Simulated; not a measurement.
# YN, r2SCAN: a self-consistent calculation at fixed positions

Program: an electronic-structure code (development build), plane waves with its own PAW datasets. The cell is a known structure type with other elements put in, at an estimated volume. It was generated, and needn't be a real material.

## Input

Lengths are in Å, energies in eV and positions fractional. Keys for the starting density, mixing and convergence are left out.

```yaml
crystal:
  lattice:
    - [0.0, 2.508609, 2.508609]
    - [2.508609, 0.0, 2.508609]
    - [2.508609, 2.508609, 0.0]
  atoms:
    - { symbol: "Y", position: [0.0, 0.0, 0.0] }
    - { symbol: "N", position: [0.5, 0.5, 0.5] }
kpoints:
  mp_grid: { grid: [6, 6, 6], shift: [0.0, 0.0, 0.0] }
magnetization:
  spin_polarized: false
scf:
  occupations: { method: fermi_dirac }
  lower_state_search: "off"
hamiltonian:
  pseudopotentials: { kind: paw }
  xc: r2scan
basis:
  ecutwfc: 500
```

## Result

- Free energy: -4248.3929 eV per cell, -2124.1964 eV per atom (its zero depends on the PAW datasets)
- Energy extrapolated to zero smearing: -4248.3924 eV per cell
- Valence electrons: 16
- k-points at the start of the run: 16
- Spin: not polarised

Electrons near each atom are the smooth valence density's integral over a sphere (radii in Å: Y 1.40, N 1.02). The spheres may overlap, only waves up to 11 Å⁻¹ are summed, and the values aren't ionic charges.

| Atom | Electrons |
|---|---|
| Y 1 | 8.89 |
| N 2 | 4.81 |

Long-wave Fourier components of the smooth valence density, as its integral over the cell times exp(-iG·r), in electrons:

| h k l | d, Å | Re | Im |
|---|---|---|---|
| 0 1 0 | 2.897 | 1.61 | 0.00 |
| 1 0 0 | 2.897 | 1.61 | 0.00 |
| 1 1 1 | 2.897 | 1.61 | 0.00 |
| 0 0 1 | 2.897 | 1.61 | 0.00 |
| 0 1 1 | 2.509 | 7.17 | 0.00 |
| 1 0 1 | 2.509 | 7.17 | 0.00 |
| 1 1 0 | 2.509 | 7.17 | 0.00 |
| 0 1 -1 | 1.774 | 3.67 | 0.00 |
| 1 0 -1 | 1.774 | 3.67 | 0.00 |
| 1 1 2 | 1.774 | 3.67 | 0.00 |
| 1 2 1 | 1.774 | 3.67 | 0.00 |
| 1 -1 0 | 1.774 | 3.67 | 0.00 |
| 2 1 1 | 1.774 | 3.67 | 0.00 |
| 0 2 1 | 1.513 | 0.34 | 0.00 |

This state isn't known to be the ground state.
